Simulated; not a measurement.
# ThBa2Cu2S5, PBE: a self-consistent calculation at fixed positions

Program: an electronic-structure code (development build), plane waves with its own PAW datasets. The cell matches entry 1562707 of the Crystallography Open Database, at 1.039 times its volume per atom.

## Input

Lengths are in Å, energies in eV and positions fractional. Keys for the starting density, mixing and convergence are left out.

```yaml
crystal:
  lattice:
    - [0.0, 4.16838, 0.0]
    - [6.867258, -2.08419, 0.0]
    - [-2.730304, 2.08419, -8.523126]
  atoms:
    - { symbol: Th, position: [0.0, 0.0, 0.0] }
    - { symbol: Ba, position: [0.17549, 0.65858, 0.3076] }
    - { symbol: Ba, position: [0.82451, 0.34142, 0.6924] }
    - { symbol: Cu, position: [0.55513, 0.81054, 0.70028] }
    - { symbol: Cu, position: [0.44487, 0.18946, 0.29972] }
    - { symbol: S, position: [0.14893, 0.9839, 0.68604] }
    - { symbol: S, position: [0.85107, 0.0161, 0.31396] }
    - { symbol: S, position: [0.38445, 0.70392, 0.93502] }
    - { symbol: S, position: [0.61555, 0.29608, 0.06498] }
    - { symbol: S, position: [0.5, 0.5, 0.5] }
kpoints:
  mp_grid: { grid: [5, 3, 2], shift: [0.0, 0.0, 0.0] }
magnetization:
  spin_polarized: false
scf:
  occupations: { method: fermi_dirac }
  lower_state_search: "off"
hamiltonian:
  pseudopotentials: { kind: paw }
  xc: pbe
basis:
  ecutwfc: 420
```

## Result

- Free energy: -42909.2161 eV per cell, -4290.9216 eV per atom (its zero depends on the PAW datasets)
- Energy extrapolated to zero smearing: -42909.2155 eV per cell
- Valence electrons: 100
- k-points at the start of the run: 16
- Spin: not polarised

Electrons near each atom are the smooth valence density's integral over a sphere (radii in Å: Th 1.40, Ba 1.40, Cu 1.40, S 1.32). The spheres may overlap, only waves up to 11 Å⁻¹ are summed, and the values aren't ionic charges.

| Atom | Electrons |
|---|---|
| Th 1 | 8.53 |
| Ba 2 | 7.35 |
| Ba 3 | 7.35 |
| Cu 4 | 18.58 |
| Cu 5 | 18.58 |
| S 6 | 5.40 |
| S 7 | 5.40 |
| S 8 | 5.39 |
| S 9 | 5.39 |
| S 10 | 5.46 |

Long-wave Fourier components of the smooth valence density, as the integral over the cell of the density times exp(-iG·r), in electrons:

| h k l | d, Å | Re | Im |
|---|---|---|---|
| 0 0 1 | 8.523 | -6.86 | 0.00 |
| 0 1 0 | 6.540 | 16.2 | 0.00 |
| 0 1 -1 | 6.178 | 30.6 | 0.00 |
| 0 1 1 | 4.560 | -20.0 | 0.00 |
| 0 0 2 | 4.262 | -24.4 | 0.00 |
| 0 1 -2 | 4.205 | -17.0 | 0.00 |
| 1 0 0 | 3.950 | -24.8 | 0.00 |
| 1 -1 1 | 3.950 | -24.8 | 0.00 |
| 1 0 1 | 3.791 | -0.80 | 0.00 |
| 1 -1 0 | 3.791 | -0.80 | 0.00 |
| 0 2 -1 | 3.422 | 29.3 | 0.00 |
| 1 0 -1 | 3.407 | 20.0 | 0.00 |
| 1 -1 2 | 3.407 | 20.0 | 0.00 |
| 0 2 0 | 3.270 | -16.5 | 0.00 |

This state isn't known to be the ground state.
